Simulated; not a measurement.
# Ba3As4Li4, a composed functional: a self-consistent calculation at fixed positions

Program: an electronic-structure code (development build), plane waves with its own PAW datasets. The cell is a slab in vacuum. It was generated, and needn't be a real material.

## Input

Lengths are in Å, energies in eV and positions fractional. Keys for the starting density, mixing and convergence are left out.

```yaml
crystal:
  lattice:
    - [7.390917, 0.0, 0.0]
    - [3.606894, 10.776182, 0.0]
    - [0.0, 0.0, 19.78708616]
  atoms:
    - { symbol: Ba, position: [0.127431, 0.774242, 0.5489844] }
    - { symbol: Ba, position: [0.683061, 0.635591, 0.46473141] }
    - { symbol: Ba, position: [0.414984, 0.198533, 0.43957671] }
    - { symbol: As, position: [0.732914, 0.891454, 0.469035] }
    - { symbol: As, position: [0.43102, 0.900991, 0.46162943] }
    - { symbol: As, position: [0.213022, 0.521299, 0.4295731] }
    - { symbol: As, position: [0.819141, 0.315923, 0.45288285] }
    - { symbol: Li, position: [0.751918, 0.111708, 0.53559655] }
    - { symbol: Li, position: [0.121964, 0.103452, 0.5704269] }
    - { symbol: Li, position: [0.492681, 0.40228, 0.54449912] }
    - { symbol: Li, position: [0.092096, 0.431639, 0.5492478] }
kpoints:
  mp_grid: { grid: [3, 2, 1], shift: [0.5, 0.5, 0.0] }
magnetization:
  spin_polarized: false
scf:
  occupations: { method: fermi_dirac }
  lower_state_search: "off"
hamiltonian:
  pseudopotentials: { kind: paw }
  xc: { exchange: { rpw86: 0.36, pbe: 0.64 }, correlation: pbe }
efield:
  axis: 3
  dipole_correction: true
basis:
  ecutwfc: 420
```

## Result

- Free energy: -38201.3795 eV per cell, -3472.8527 eV per atom (its zero depends on the PAW datasets)
- Energy extrapolated to zero smearing: -38201.2206 eV per cell
- Valence electrons: 102
- k-points at the start of the run: 3
- Spin: not polarised

Electrons near each atom are the smooth valence density's integral over a sphere (radii in Å: Ba 1.40, As 1.40, Li 1.40). The spheres may overlap, only waves up to 11 Å⁻¹ are summed, and the values aren't ionic charges.

| Atom | Electrons |
|---|---|
| Ba 1 | 7.32 |
| Ba 2 | 7.38 |
| Ba 3 | 7.32 |
| As 4 | 14.18 |
| As 5 | 14.17 |
| As 6 | 13.72 |
| As 7 | 13.71 |
| Li 8 | 2.45 |
| Li 9 | 2.29 |
| Li 10 | 2.43 |
| Li 11 | 2.40 |

Long-wave Fourier components of the smooth valence density, as the integral over the cell of the density times exp(-iG·r), in electrons:

| h k l | d, Å | Re | Im |
|---|---|---|---|
| 0 0 1 | 19.787 | -95.5 | -16.4 |
| 0 1 0 | 10.776 | 0.59 | 6.93 |
| 0 0 2 | 9.893 | 77.9 | 30.0 |
| 0 1 1 | 9.464 | -2.93 | -3.51 |
| 0 1 -1 | 9.464 | -0.12 | -10.7 |
| 0 1 2 | 7.288 | 6.21 | 1.76 |
| 0 1 -2 | 7.288 | 1.82 | 13.3 |
| 1 0 0 | 7.009 | -7.84 | 3.92 |
| 1 1 0 | 6.973 | -9.89 | 5.07 |
| 1 0 1 | 6.606 | 9.26 | 0.32 |
| 1 0 -1 | 6.606 | 6.35 | -10.5 |
| 0 0 3 | 6.596 | -53.9 | -38.5 |
| 1 1 1 | 6.577 | 10.5 | 2.23 |
| 1 1 -1 | 6.577 | 8.57 | -10.2 |

This state isn't known to be the ground state.
